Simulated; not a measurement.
# FH2, r2SCAN: a self-consistent calculation at fixed positions

Program: an electronic-structure code (development build), plane waves with its own PAW datasets. The cell is a known structure type with other elements put in, then strained and with its atoms displaced. It was generated, and needn't be a real material.

## Input

Lengths are in Å, energies in eV and positions fractional. Keys for the starting density, mixing and convergence are left out.

```yaml
crystal:
  lattice:
    - [-0.014549, 2.185185, 2.162666]
    - [2.14876, -0.007918, 2.156036]
    - [2.135712, 2.165506, 0.00513]
  atoms:
    - { symbol: F, position: [0.046668, 0.958836, 0.989085] }
    - { symbol: H, position: [0.253243, 0.252234, 0.221169] }
    - { symbol: H, position: [0.717887, 0.793526, 0.712755] }
kpoints:
  mp_grid: { grid: [7, 7, 7], shift: [0.0, 0.5, 0.5] }
magnetization:
  spin_polarized: false
scf:
  occupations: { method: gaussian, width: 0.088 }
  lower_state_search: "off"
hamiltonian:
  pseudopotentials: { kind: paw }
  xc: r2scan
basis:
  ecutwfc: 500
```

## Result

- Free energy: -836.5025 eV per cell, -278.8342 eV per atom (its zero depends on the PAW datasets)
- Energy extrapolated to zero smearing: -836.5012 eV per cell
- Valence electrons: 9
- k-points at the start of the run: 172
- Spin: not polarised

Electrons near each atom are the smooth valence density's integral over a sphere (radii in Å: F 0.96, H 0.66). The spheres may overlap, only waves up to 11 Å⁻¹ are summed, and the values aren't ionic charges.

| Atom | Electrons |
|---|---|
| F 1 | 6.59 |
| H 2 | 0.38 |
| H 3 | 0.38 |

Long-wave Fourier components of the smooth valence density, as its integral over the cell times exp(-iG·r), in electrons:

| h k l | d, Å | Re | Im |
|---|---|---|---|
| 1 0 0 | 2.512 | 4.53 | -1.42 |
| 0 1 0 | 2.502 | 4.76 | 1.21 |
| 1 1 1 | 2.489 | 4.81 | 0.17 |
| 0 0 1 | 2.482 | 4.76 | 0.32 |
| 1 0 1 | 2.179 | 3.60 | -1.15 |
| 1 1 0 | 2.157 | 3.64 | -0.12 |
| 0 1 1 | 2.149 | 3.41 | 1.33 |
| 1 -1 0 | 1.540 | 2.62 | -1.36 |
| 2 1 1 | 1.537 | 2.93 | -0.62 |
| 0 1 -1 | 1.529 | 2.93 | 0.40 |
| 1 0 -1 | 1.523 | 2.81 | -0.99 |
| 1 2 1 | 1.522 | 2.87 | 0.77 |
| 1 1 2 | 1.521 | 2.94 | 0.38 |
| 2 0 1 | 1.318 | 1.83 | -0.99 |

This state isn't known to be the ground state.
